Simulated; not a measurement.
# Ga4S4, a composed functional: a self-consistent calculation at fixed positions

Program: an electronic-structure code (development build), plane waves with its own PAW datasets. The cell is strained, with displaced atoms. It was generated, and needn't be a real material.

## Input

Lengths are in Å, energies in eV and positions fractional. Keys for the starting density, mixing and convergence are left out.

```yaml
crystal:
  lattice:
    - [1.965848, 3.113221, -0.066464]
    - [-1.871358, 3.058667, -0.005347]
    - [-0.264243, -0.179256, 14.851592]
  atoms:
    - { symbol: Ga, position: [0.353751, 0.300322, 0.159767] }
    - { symbol: Ga, position: [0.701126, 0.644227, 0.666913] }
    - { symbol: Ga, position: [0.267002, 0.342526, 0.335661] }
    - { symbol: Ga, position: [0.653347, 0.682085, 0.836422] }
    - { symbol: S, position: [0.383212, 0.272724, 0.596527] }
    - { symbol: S, position: [0.647455, 0.703519, 0.100929] }
    - { symbol: S, position: [0.305825, 0.322341, 0.896688] }
    - { symbol: S, position: [0.661644, 0.64358, 0.392093] }
kpoints:
  mp_grid: { grid: [6, 6, 2], shift: [0.5, 0.0, 0.0] }
magnetization:
  spin_polarized: false
scf:
  occupations: { method: fermi_dirac }
  lower_state_search: "off"
hamiltonian:
  pseudopotentials: { kind: paw }
  xc: { exchange: r2scan, correlation: pbesol }
basis:
  ecutwfc: 500
```

## Result

- Free energy: -18821.6184 eV per cell, -2352.7023 eV per atom (its zero depends on the PAW datasets)
- Energy extrapolated to zero smearing: -18821.6183 eV per cell
- Valence electrons: 76
- k-points at the start of the run: 36
- Spin: not polarised

Electrons near each atom are the smooth valence density's integral over a sphere (radii in Å: Ga 1.40, S 1.32). The spheres may overlap, only waves up to 11 Å⁻¹ are summed, and the values aren't ionic charges.

| Atom | Electrons |
|---|---|
| Ga 1 | 12.25 |
| Ga 2 | 12.13 |
| Ga 3 | 12.23 |
| Ga 4 | 12.20 |
| S 5 | 5.39 |
| S 6 | 5.52 |
| S 7 | 5.45 |
| S 8 | 5.49 |

Long-wave Fourier components of the smooth valence density, as its integral over the cell times exp(-iG·r), in electrons:

| h k l | d, Å | Re | Im |
|---|---|---|---|
| 0 0 1 | 14.843 | 0.54 | -0.01 |
| 0 0 2 | 7.421 | -16.5 | 0.15 |
| 0 0 3 | 4.947 | 0.10 | -1.02 |
| 0 0 4 | 3.711 | -33.6 | -1.26 |
| 1 0 0 | 3.300 | -22.1 | 0.00 |
| 1 0 -1 | 3.249 | 19.8 | 0.79 |
| 0 1 0 | 3.215 | -22.4 | -1.27 |
| 1 0 1 | 3.193 | -26.0 | -1.62 |
| 0 1 1 | 3.152 | -19.5 | -0.08 |
| 0 1 -1 | 3.132 | 23.4 | 1.56 |
| 1 1 0 | 3.084 | -28.5 | -2.67 |
| 1 0 -2 | 3.062 | 2.14 | -3.75 |
| 1 1 -1 | 3.034 | -19.1 | -0.81 |
| 1 1 1 | 3.006 | 19.3 | 2.21 |

This state isn't known to be the ground state.
